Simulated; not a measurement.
# CsClO4, a composed functional: a self-consistent calculation at fixed positions

Program: an electronic-structure code (development build), plane waves with its own PAW datasets. The cell is strained, with displaced atoms. It was generated, and needn't be a real material.

## Input

Lengths are in Å, energies in eV and positions fractional. Keys for the starting density, mixing and convergence are left out.

```yaml
crystal:
  lattice:
    - [-0.059101, 3.990784, 4.169942]
    - [3.725784, 0.009344, 4.101496]
    - [3.772954, 3.96951, -0.037826]
  atoms:
    - { symbol: Cs, position: [0.51318, 0.509713, 0.466441] }
    - { symbol: Cl, position: [0.980591, 0.020754, 0.015877] }
    - { symbol: O, position: [0.120783, 0.109045, 0.139773] }
    - { symbol: O, position: [0.631373, 0.106981, 0.137976] }
    - { symbol: O, position: [0.124718, 0.126621, 0.618571] }
    - { symbol: O, position: [0.126694, 0.645325, 0.107644] }
kpoints:
  mp_grid: { grid: [4, 4, 4], shift: [0.0, 0.0, 0.5] }
magnetization:
  spin_polarized: false
scf:
  occupations: { method: methfessel_paxton, width: 0.1686 }
  lower_state_search: "off"
hamiltonian:
  pseudopotentials: { kind: paw }
  xc: { exchange: r2scan, correlation: pbe }
basis:
  ecutwfc: 500
```

## Result

- Free energy: -9033.1576 eV per cell, -1505.5263 eV per atom (its zero depends on the PAW datasets)
- Energy extrapolated to zero smearing: -9033.1576 eV per cell
- Valence electrons: 40
- k-points at the start of the run: 32
- Spin: not polarised

Electrons near each atom are the smooth valence density's integral over a sphere (radii in Å: Cs 1.40, Cl 1.28, O 0.95). The spheres may overlap, only waves up to 11 Å⁻¹ are summed, and the values aren't ionic charges.

| Atom | Electrons |
|---|---|
| Cs 1 | 6.70 |
| Cl 2 | 7.48 |
| O 3 | 5.63 |
| O 4 | 5.60 |
| O 5 | 5.43 |
| O 6 | 5.56 |

Long-wave Fourier components of the smooth valence density, as its integral over the cell times exp(-iG·r), in electrons:

| h k l | d, Å | Re | Im |
|---|---|---|---|
| 1 0 0 | 4.630 | 7.06 | -6.34 |
| 0 0 1 | 4.598 | 6.39 | -9.41 |
| 1 1 1 | 4.538 | 6.98 | 6.53 |
| 0 1 0 | 4.526 | 7.91 | -6.46 |
| 1 1 0 | 4.153 | 10.2 | -0.73 |
| 1 0 1 | 3.975 | 9.45 | 0.64 |
| 0 1 1 | 3.778 | 8.43 | -0.11 |
| 2 1 1 | 2.883 | 5.33 | -0.08 |
| 0 1 -1 | 2.861 | 5.18 | 2.01 |
| 1 0 -1 | 2.833 | 4.93 | -0.18 |
| 1 2 1 | 2.758 | 4.89 | -0.02 |
| 1 -1 0 | 2.743 | 4.82 | 0.52 |
| 1 1 2 | 2.735 | 4.63 | 0.04 |
| 2 1 0 | 2.497 | -4.16 | -5.75 |

This state isn't known to be the ground state.
